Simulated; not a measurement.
# Sr6Sn3InN4, PBE: a self-consistent calculation at fixed positions

Program: an electronic-structure code (development build), plane waves with its own PAW datasets. The cell is a crystal's, with a point defect. It was generated, and needn't be a real material.

## Input

Lengths are in Å, energies in eV and positions fractional. Keys for the starting density, mixing and convergence are left out.

```yaml
crystal:
  lattice:
    - [9.660389, 0.019827, -0.234014]
    - [0.008524, 3.921347, 0.119165]
    - [-4.166768, 0.265628, 9.550335]
  atoms:
    - { symbol: Sr, position: [0.311362, 0.237839, 0.940848] }
    - { symbol: Sr, position: [0.66681, 0.824616, 0.034601] }
    - { symbol: Sr, position: [0.507808, 0.232552, 0.678824] }
    - { symbol: Sr, position: [0.466633, 0.75739, 0.319197] }
    - { symbol: Sr, position: [0.108872, 0.251877, 0.367111] }
    - { symbol: Sr, position: [0.909529, 0.746523, 0.680813] }
    - { symbol: Sn, position: [0.750807, 0.227868, 0.330361] }
    - { symbol: In, position: [0.236845, 0.765937, 0.652199] }
    - { symbol: Sn, position: [0.905212, 0.29866, 0.951693] }
    - { symbol: Sn, position: [0.107262, 0.715012, 0.052388] }
    - { symbol: "N", position: [0.662507, 0.283348, 0.513793] }
    - { symbol: "N", position: [0.319745, 0.712869, 0.505235] }
    - { symbol: "N", position: [0.569301, 0.192829, 0.181868] }
    - { symbol: "N", position: [0.437767, 0.785659, 0.800211] }
kpoints:
  mp_grid: { grid: [2, 5, 2], shift: [0.0, 0.0, 0.5] }
magnetization:
  spin_polarized: false
scf:
  occupations: { method: fermi_dirac }
  lower_state_search: "off"
hamiltonian:
  pseudopotentials: { kind: paw }
  xc: pbe
basis:
  ecutwfc: 420
```

## Result

- Free energy: -46474.7166 eV per cell, -3319.6226 eV per atom (its zero depends on the PAW datasets)
- Energy extrapolated to zero smearing: -46474.6266 eV per cell
- Valence electrons: 135
- k-points at the start of the run: 10
- Spin: not polarised

Electrons near each atom are the smooth valence density's integral over a sphere (radii in Å: Sr 1.40, Sn 1.40, In 1.40, N 1.02). The spheres may overlap, only waves up to 11 Å⁻¹ are summed, and the values aren't ionic charges.

| Atom | Electrons |
|---|---|
| Sr 1 | 8.06 |
| Sr 2 | 8.10 |
| Sr 3 | 8.15 |
| Sr 4 | 8.05 |
| Sr 5 | 8.04 |
| Sr 6 | 8.01 |
| Sn 7 | 12.76 |
| In 8 | 12.07 |
| Sn 9 | 12.48 |
| Sn 10 | 12.49 |
| N 11 | 4.50 |
| N 12 | 4.69 |
| N 13 | 4.94 |
| N 14 | 4.84 |

Long-wave Fourier components of the smooth valence density, as its integral over the cell times exp(-iG·r), in electrons:

| h k l | d, Å | Re | Im |
|---|---|---|---|
| 0 0 1 | 9.434 | 4.94 | 1.78 |
| 1 0 0 | 8.758 | -2.62 | -2.70 |
| 1 0 -1 | 8.438 | -0.88 | 1.25 |
| 1 0 1 | 5.384 | 24.8 | 3.37 |
| 1 0 -2 | 5.162 | 24.0 | -4.77 |
| 2 0 -1 | 4.827 | 30.1 | -2.73 |
| 0 0 2 | 4.717 | 8.45 | 0.66 |
| 2 0 0 | 4.379 | -3.99 | -2.36 |
| 2 0 -2 | 4.219 | 4.04 | -4.70 |
| 0 1 0 | 3.916 | 1.65 | -0.79 |
| 0 1 1 | 3.696 | -13.1 | -0.87 |
| 1 1 0 | 3.613 | 16.7 | 2.90 |
| 1 -1 -1 | 3.588 | -8.35 | -1.23 |
| 1 0 2 | 3.571 | 5.29 | -1.87 |

This state isn't known to be the ground state.
